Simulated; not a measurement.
# Cr2B2, r2SCAN: a self-consistent calculation at fixed positions

Program: an electronic-structure code (development build), plane waves with its own PAW datasets. The cell matches entry 9008948 of the Crystallography Open Database, at 1.036 times its volume per atom.

## Input

Lengths are in Å, energies in eV and positions fractional. Keys for the starting density, mixing and convergence are left out.

```yaml
crystal:
  lattice:
    - [3.004307, 0.0, 0.0]
    - [1.502153, -3.975723, 0.0]
    - [0.0, 0.0, -2.966867]
  atoms:
    - { symbol: Cr, position: [0.1445, 0.711, 0.75] }
    - { symbol: Cr, position: [0.8555, 0.289, 0.25] }
    - { symbol: B, position: [0.435, 0.13, 0.75] }
    - { symbol: B, position: [0.565, 0.87, 0.25] }
kpoints:
  mp_grid: { grid: [6, 5, 6], shift: [0.5, 0.5, 0.0] }
magnetization:
  spin_polarized: false
scf:
  occupations: { method: fermi_dirac, width: 0.0144 }
  lower_state_search: "off"
hamiltonian:
  pseudopotentials: { kind: paw }
  xc: r2scan
basis:
  ecutwfc: 500
```

## Result

- Free energy: -7079.9987 eV per cell, -1769.9997 eV per atom (its zero depends on the PAW datasets)
- Energy extrapolated to zero smearing: -7079.9973 eV per cell
- Valence electrons: 34
- k-points at the start of the run: 60
- Spin: not polarised

Electrons near each atom are the smooth valence density's integral over a sphere (radii in Å: Cr 1.40, B 1.15). The spheres may overlap, only waves up to 11 Å⁻¹ are summed, and the values aren't ionic charges.

| Atom | Electrons |
|---|---|
| Cr 1 | 14.02 |
| Cr 2 | 14.02 |
| B 3 | 3.34 |
| B 4 | 3.34 |

Long-wave Fourier components of the smooth valence density, as its integral over the cell times exp(-iG·r), in electrons:

| h k l | d, Å | Re | Im |
|---|---|---|---|
| 0 1 0 | 3.976 | -2.69 | 0.00 |
| 1 0 0 | 2.810 | 8.75 | 0.00 |
| 1 1 0 | 2.810 | 8.75 | 0.00 |
| 0 1 1 | 2.378 | -13.8 | 0.00 |
| 0 1 -1 | 2.378 | 13.8 | 0.00 |
| 1 0 1 | 2.040 | 11.0 | 0.00 |
| 1 0 -1 | 2.040 | -11.0 | 0.00 |
| 1 1 1 | 2.040 | -11.0 | 0.00 |
| 1 1 -1 | 2.040 | 11.0 | 0.00 |
| 0 2 0 | 1.988 | -11.5 | 0.00 |
| 1 2 0 | 1.988 | -12.2 | 0.00 |
| 1 -1 0 | 1.988 | -12.1 | 0.00 |
| 0 2 1 | 1.651 | 5.09 | 0.00 |
| 0 2 -1 | 1.651 | -5.09 | 0.00 |

This state isn't known to be the ground state.
